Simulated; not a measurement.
# OH, PBE: a self-consistent calculation at fixed positions

Program: an electronic-structure code (development build), plane waves with its own PAW datasets. The system is an isolated atom, molecule or cluster in a periodic box.

## Input

Lengths are in Å, energies in eV and positions fractional. Keys for the starting density, mixing and convergence are left out.

```yaml
crystal:
  lattice:
    - [12.06875, 0.0, 0.0]
    - [0.0, 11.476887, 0.0]
    - [0.0, 0.0, 11.871606]
  atoms:
    - { symbol: O, position: [0.531089101, 0.493294228, 0.473565012], spin: 1.0 }
    - { symbol: H, position: [0.468910899, 0.506705772, 0.526434988] }
kpoints:
  mp_grid: { grid: [1, 1, 1], shift: [0.0, 0.0, 0.0] }
magnetization:
  spin_polarized: true
scf:
  occupations: { method: fermi_dirac }
hamiltonian:
  pseudopotentials: { kind: paw }
  xc: pbe
basis:
  ecutwfc: 420
```

## Result

- Free energy: -580.2192 eV per cell, -290.1096 eV per atom (its zero depends on the PAW datasets)
- Energy extrapolated to zero smearing: -580.2126 eV per cell
- Valence electrons: 7
- k-points at the start of the run: 1
- Spin: collinear
- Total spin moment of the cell: about 1.0 μB

Electrons near each atom are the smooth valence density's integral over a sphere (radii in Å: O 0.95, H 0.66). The spheres may overlap, only waves up to 11 Å⁻¹ are summed, and the values aren't ionic charges. The spin moments are the program's own, from other spheres that don't overlap.

| Atom | Electrons | Spin moment, μB |
|---|---|---|
| O 1 | 5.47 | 0.33 |
| H 2 | 1.00 | -0.01 |

Long-wave Fourier components of the smooth valence density, as its integral over the cell times exp(-iG·r), in electrons:

| h k l | d, Å | Re | Im |
|---|---|---|---|
| 1 0 0 | 12.069 | -6.71 | 1.08 |
| 0 0 1 | 11.872 | -6.74 | -0.92 |
| 0 1 0 | 11.477 | -6.78 | -0.23 |
| 1 0 1 | 8.463 | 6.68 | -0.16 |
| 1 0 -1 | 8.463 | 6.24 | -1.91 |
| 1 1 0 | 8.317 | 6.55 | -0.82 |
| 1 -1 0 | 8.317 | 6.45 | -1.26 |
| 0 1 1 | 8.251 | 6.49 | 1.11 |
| 0 1 -1 | 8.251 | 6.57 | -0.66 |
| 1 1 1 | 6.812 | -6.49 | -0.07 |
| 1 1 -1 | 6.812 | -6.13 | 1.64 |
| 1 -1 1 | 6.812 | -6.48 | 0.38 |
| 1 -1 -1 | 6.812 | -5.96 | 2.06 |
| 2 0 0 | 6.034 | 5.90 | -1.96 |

This state isn't known to be the ground state.
